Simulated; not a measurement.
# Hg2Nd2Cs2Se6Pt, LDA +U: a self-consistent calculation at fixed positions

Program: an electronic-structure code (development build), plane waves with its own PAW datasets. The cell is a crystal's, with a point defect. It was generated, and needn't be a real material.

## Input

Lengths are in Å, energies in eV and positions fractional. Keys for the starting density, mixing and convergence are left out.

```yaml
crystal:
  lattice:
    - [4.426772, 0.046564, -0.070537]
    - [2.128362, -7.985128, 0.032691]
    - [0.182833, 0.09647, -11.236957]
  atoms:
    - { symbol: Hg, position: [0.482739, 0.095997, 0.741147] }
    - { symbol: Hg, position: [0.543258, 0.936575, 0.257199] }
    - { symbol: Nd, position: [0.007245, 0.004176, 0.001789] }
    - { symbol: Nd, position: [0.03737, 0.982629, 0.49547] }
    - { symbol: Cs, position: [0.759923, 0.490274, 0.76684] }
    - { symbol: Cs, position: [0.27989, 0.48255, 0.23721] }
    - { symbol: Se, position: [0.382486, 0.234777, 0.965632] }
    - { symbol: Se, position: [0.622909, 0.76018, 0.450773] }
    - { symbol: Se, position: [0.628366, 0.742419, 0.052599] }
    - { symbol: Se, position: [0.38995, 0.247911, 0.554064] }
    - { symbol: Se, position: [0.062818, 0.88215, 0.74395] }
    - { symbol: Se, position: [0.920899, 0.134682, 0.264527] }
    - { symbol: Pt, position: [0.165057, 0.678037, 0.907661] }
kpoints:
  mp_grid: { grid: [4, 3, 2], shift: [0.0, 0.5, 0.5] }
magnetization:
  spin_polarized: false
scf:
  occupations: { method: gaussian, width: 0.0161 }
hamiltonian:
  pseudopotentials: { kind: paw }
  xc: lda
  hubbard:
    projectors: atomic
    sites: [{ species: Nd, l: f, u: 5.93, j: 0.93 }]
basis:
  ecutwfc: 420
```

## Result

- Free energy: -96890.0981 eV per cell, -7453.0845 eV per atom (its zero depends on the PAW datasets)
- Energy extrapolated to zero smearing: -96890.0980 eV per cell
- Valence electrons: 200
- k-points at the start of the run: 12
- Spin: not polarised

Electrons near each atom are the smooth valence density's integral over a sphere (radii in Å: Hg 1.40, Nd 1.40, Cs 1.40, Se 1.40, Pt 1.40). The spheres may overlap, only waves up to 11 Å⁻¹ are summed, and the values aren't ionic charges.

| Atom | Electrons |
|---|---|
| Hg 1 | 18.64 |
| Hg 2 | 18.63 |
| Nd 3 | 11.55 |
| Nd 4 | 11.51 |
| Cs 5 | 6.71 |
| Cs 6 | 6.67 |
| Se 7 | 15.01 |
| Se 8 | 15.05 |
| Se 9 | 14.96 |
| Se 10 | 15.03 |
| Se 11 | 15.10 |
| Se 12 | 15.03 |
| Pt 13 | 16.96 |

Eigenvalues of the Hubbard occupation matrices (for one spin):

- Nd 3 4f: 0.01 0.01 0.01 0.02 0.03 0.66 0.99
- Nd 4 4f: 0.00 0.01 0.01 0.02 0.03 0.65 1.00

Long-wave Fourier components of the smooth valence density, as its integral over the cell times exp(-iG·r), in electrons:

| h k l | d, Å | Re | Im |
|---|---|---|---|
| 0 0 1 | 11.232 | 12.5 | 7.77 |
| 0 1 0 | 8.006 | 57.5 | 10.3 |
| 0 1 -1 | 6.571 | -15.6 | 15.5 |
| 0 1 1 | 6.469 | -5.02 | 6.07 |
| 0 0 2 | 5.616 | -0.06 | 12.6 |
| 0 1 -2 | 4.634 | -4.03 | 13.2 |
| 0 1 2 | 4.562 | -31.1 | 5.81 |
| 1 0 0 | 4.287 | -20.6 | -9.34 |
| 1 1 0 | 4.242 | -15.1 | 15.6 |
| 1 0 1 | 4.053 | 30.4 | -3.88 |
| 1 1 1 | 4.003 | -19.8 | 14.3 |
| 0 2 0 | 4.003 | -16.9 | -13.1 |
| 1 0 -1 | 3.959 | -17.5 | -13.9 |
| 1 1 -1 | 3.934 | 30.6 | 2.24 |

This state isn't known to be the ground state.
